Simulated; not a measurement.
# Ni2Pt2W2, a composed functional: a self-consistent calculation at fixed positions

Program: an electronic-structure code (development build), plane waves with its own PAW datasets. The cell is a known structure type with other elements put in, at an estimated volume. It was generated, and needn't be a real material.

## Input

Lengths are in Å, energies in eV and positions fractional. Keys for the starting density, mixing and convergence are left out.

```yaml
crystal:
  lattice:
    - [3.476484, 0.0, 0.0]
    - [0.0, 3.476484, 0.0]
    - [0.0, 0.0, 6.030131]
  atoms:
    - { symbol: Ni, position: [0.75, 0.25, 0.0] }
    - { symbol: Ni, position: [0.25, 0.75, 0.0] }
    - { symbol: Pt, position: [0.25, 0.25, 0.3604] }
    - { symbol: Pt, position: [0.75, 0.75, 0.6396] }
    - { symbol: W, position: [0.25, 0.25, 0.7508] }
    - { symbol: W, position: [0.75, 0.75, 0.2492] }
kpoints:
  mp_grid: { grid: [5, 5, 3], shift: [0.0, 0.0, 0.5] }
magnetization:
  spin_polarized: false
scf:
  occupations: { method: fermi_dirac }
  lower_state_search: "off"
hamiltonian:
  pseudopotentials: { kind: paw }
  xc:
    exchange: { pbe: { weight: 1.0, kappa: 0.913, mu: 0.1278 } }
    correlation: lda
basis:
  ecutwfc: 420
```

## Result

- Free energy: -57266.1679 eV per cell, -9544.3613 eV per atom (its zero depends on the PAW datasets)
- Energy extrapolated to zero smearing: -57266.0804 eV per cell
- Valence electrons: 100
- k-points at the start of the run: 12
- Spin: not polarised

Electrons near each atom are the smooth valence density's integral over a sphere (radii in Å: Ni 1.38, Pt 1.40, W 1.40). The spheres may overlap, only waves up to 11 Å⁻¹ are summed, and the values aren't ionic charges.

| Atom | Electrons |
|---|---|
| Ni 1 | 18.95 |
| Ni 2 | 18.95 |
| Pt 3 | 17.68 |
| Pt 4 | 17.68 |
| W 5 | 13.42 |
| W 6 | 13.42 |

Long-wave Fourier components of the smooth valence density, as its integral over the cell times exp(-iG·r), in electrons:

| h k l | d, Å | Re | Im |
|---|---|---|---|
| 0 0 1 | 6.030 | 13.3 | 0.00 |
| 0 0 2 | 3.015 | 8.57 | 0.00 |
| 0 1 1 | 3.012 | -1.91 | 0.00 |
| 0 1 -1 | 3.012 | 1.91 | 0.00 |
| 1 0 1 | 3.012 | -1.91 | 0.00 |
| 1 0 -1 | 3.012 | 1.91 | 0.00 |
| 1 1 0 | 2.458 | -4.37 | 0.00 |
| 1 -1 0 | 2.458 | 4.37 | 0.00 |
| 0 1 2 | 2.278 | 15.6 | 0.00 |
| 0 1 -2 | 2.278 | -15.6 | 0.00 |
| 1 0 2 | 2.278 | 15.6 | 0.00 |
| 1 0 -2 | 2.278 | -15.6 | 0.00 |
| 1 1 1 | 2.276 | 33.2 | 0.00 |
| 1 1 -1 | 2.276 | 33.2 | 0.00 |

This state isn't known to be the ground state.
